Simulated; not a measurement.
# Cd4Pd4Eu4, r2SCAN: a self-consistent calculation at fixed positions

Program: an electronic-structure code (development build), plane waves with its own PAW datasets. The cell is a known structure type with other elements put in, at an estimated volume. It was generated, and needn't be a real material.

## Input

Lengths are in Å, energies in eV and positions fractional. Keys for the starting density, mixing and convergence are left out.

```yaml
crystal:
  lattice:
    - [7.470832, 0.0, 0.0]
    - [0.0, 4.457471, 0.0]
    - [0.0, 0.0, 8.691569]
  atoms:
    - { symbol: Cd, position: [0.1453, 0.25, 0.062] }
    - { symbol: Cd, position: [0.3547, 0.75, 0.562] }
    - { symbol: Cd, position: [0.6453, 0.25, 0.438] }
    - { symbol: Cd, position: [0.8547, 0.75, 0.938] }
    - { symbol: Pd, position: [0.26111, 0.25, 0.37497] }
    - { symbol: Pd, position: [0.23889, 0.75, 0.87497] }
    - { symbol: Pd, position: [0.76111, 0.25, 0.12503] }
    - { symbol: Pd, position: [0.73889, 0.75, 0.62503] }
    - { symbol: Eu, position: [0.03654, 0.25, 0.68344] }
    - { symbol: Eu, position: [0.46346, 0.75, 0.18344] }
    - { symbol: Eu, position: [0.53654, 0.25, 0.81656] }
    - { symbol: Eu, position: [0.96346, 0.75, 0.31656] }
kpoints:
  mp_grid: { grid: [3, 4, 2], shift: [0.5, 0.5, 0.0] }
magnetization:
  spin_polarized: false
scf:
  occupations: { method: fermi_dirac, width: 0.0578 }
  lower_state_search: standard
hamiltonian:
  pseudopotentials: { kind: paw }
  xc: r2scan
basis:
  ecutwfc: 500
```

## Result

- Free energy: -96114.5529 eV per cell, -8009.5461 eV per atom (its zero depends on the PAW datasets)
- Energy extrapolated to zero smearing: -96114.4233 eV per cell
- Valence electrons: 220
- k-points at the start of the run: 12 (the crystal's symmetry wasn't imposed)
- Spin: not polarised

Electrons near each atom are the smooth valence density's integral over a sphere (radii in Å: Cd 1.40, Pd 1.40, Eu 1.40). The spheres may overlap, only waves up to 11 Å⁻¹ are summed, and the values aren't ionic charges.

| Atom | Electrons |
|---|---|
| Cd 1 | 18.81 |
| Cd 2 | 18.81 |
| Cd 3 | 18.81 |
| Cd 4 | 18.81 |
| Pd 5 | 17.29 |
| Pd 6 | 17.29 |
| Pd 7 | 17.29 |
| Pd 8 | 17.29 |
| Eu 9 | 14.65 |
| Eu 10 | 14.65 |
| Eu 11 | 14.65 |
| Eu 12 | 14.65 |

Long-wave Fourier components of the smooth valence density, as its integral over the cell times exp(-iG·r), in electrons:

| h k l | d, Å | Re | Im |
|---|---|---|---|
| 1 0 1 | 5.665 | 21.0 | 0.00 |
| 1 0 -1 | 5.665 | 21.0 | 0.00 |
| 0 0 2 | 4.346 | 13.0 | 0.00 |
| 0 1 1 | 3.966 | -20.4 | 0.00 |
| 0 1 -1 | 3.966 | 20.4 | 0.00 |
| 1 0 2 | 3.756 | 12.5 | 0.00 |
| 1 0 -2 | 3.756 | -12.5 | 0.00 |
| 2 0 0 | 3.735 | -28.6 | 0.00 |
| 1 1 1 | 3.503 | -2.56 | 0.00 |
| 1 1 -1 | 3.503 | -2.56 | 0.00 |
| 1 -1 1 | 3.503 | 2.58 | 0.00 |
| 1 -1 -1 | 3.503 | 2.58 | 0.00 |
| 2 0 1 | 3.432 | 0.82 | 0.00 |
| 2 0 -1 | 3.432 | -0.82 | 0.00 |

This state isn't known to be the ground state.
